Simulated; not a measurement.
# Al4Yb2, PBE +U: a self-consistent calculation at fixed positions

Program: an electronic-structure code (development build), plane waves with its own PAW datasets. The cell is a known structure type with other elements put in, at an estimated volume. It was generated, and needn't be a real material.

## Input

Lengths are in Å, energies in eV and positions fractional. Keys for the starting density, mixing and convergence are left out.

```yaml
crystal:
  lattice:
    - [0.0, 3.80788806, 3.80788806]
    - [3.80788806, 0.0, 3.80788806]
    - [3.80788806, 3.80788806, 0.0]
  atoms:
    - { symbol: Al, position: [0.625, 0.625, 0.625], spin: 0.0 }
    - { symbol: Al, position: [0.125, 0.625, 0.625], spin: 0.0 }
    - { symbol: Al, position: [0.625, 0.625, 0.125], spin: 0.0 }
    - { symbol: Al, position: [0.625, 0.125, 0.625], spin: 0.0 }
    - { symbol: Yb, position: [0.0, 0.0, 0.0], spin: 1.0 }
    - { symbol: Yb, position: [0.25, 0.25, 0.25], spin: 1.0 }
kpoints:
  mp_grid: { grid: [4, 4, 4], shift: [0.0, 0.0, 0.0] }
magnetization:
  spin_polarized: true
scf:
  occupations: { method: fermi_dirac, width: 0.0445 }
hamiltonian:
  pseudopotentials: { kind: paw }
  xc: pbe
  hubbard:
    projectors: all-electron-ortho-atomic
    sites: [{ species: Yb, l: f, u_eff: 2.7 }]
basis:
  ecutwfc: 420
```

## Result

- Free energy: -29741.6054 eV per cell, -4956.9342 eV per atom (its zero depends on the PAW datasets)
- Energy extrapolated to zero smearing: -29741.5893 eV per cell
- Valence electrons: 60
- k-points at the start of the run: 8
- Spin: collinear, with every site's spin moment under 0.01 μB

Electrons near each atom are the smooth valence density's integral over a sphere (radii in Å: Al 1.40, Yb 1.40). The spheres may overlap, only waves up to 11 Å⁻¹ are summed, and the values aren't ionic charges.

| Atom | Electrons |
|---|---|
| Al 1 | 2.31 |
| Al 2 | 2.31 |
| Al 3 | 2.31 |
| Al 4 | 2.31 |
| Yb 5 | 22.23 |
| Yb 6 | 22.23 |

Long-wave Fourier components of the smooth valence density, as its integral over the cell times exp(-iG·r), in electrons:

| h k l | d, Å | Re | Im |
|---|---|---|---|
| 0 0 1 | 4.397 | 17.6 | -17.6 |
| 0 1 0 | 4.397 | 17.6 | -17.6 |
| 1 0 0 | 4.397 | 17.6 | -17.6 |
| 1 1 1 | 4.397 | 17.6 | 17.6 |
| 0 1 -1 | 2.693 | 30.7 | 0.00 |
| 1 0 -1 | 2.693 | 30.7 | 0.00 |
| 1 1 2 | 2.693 | 30.7 | 0.00 |
| 1 2 1 | 2.693 | 30.7 | 0.00 |
| 1 -1 0 | 2.693 | 30.7 | 0.00 |
| 2 1 1 | 2.693 | 30.7 | 0.00 |
| 0 1 2 | 2.296 | 13.6 | 13.6 |
| 0 2 1 | 2.296 | 13.6 | 13.6 |
| 1 0 2 | 2.296 | 13.6 | 13.6 |
| 1 1 -1 | 2.296 | 13.6 | -13.6 |

This state isn't known to be the ground state.
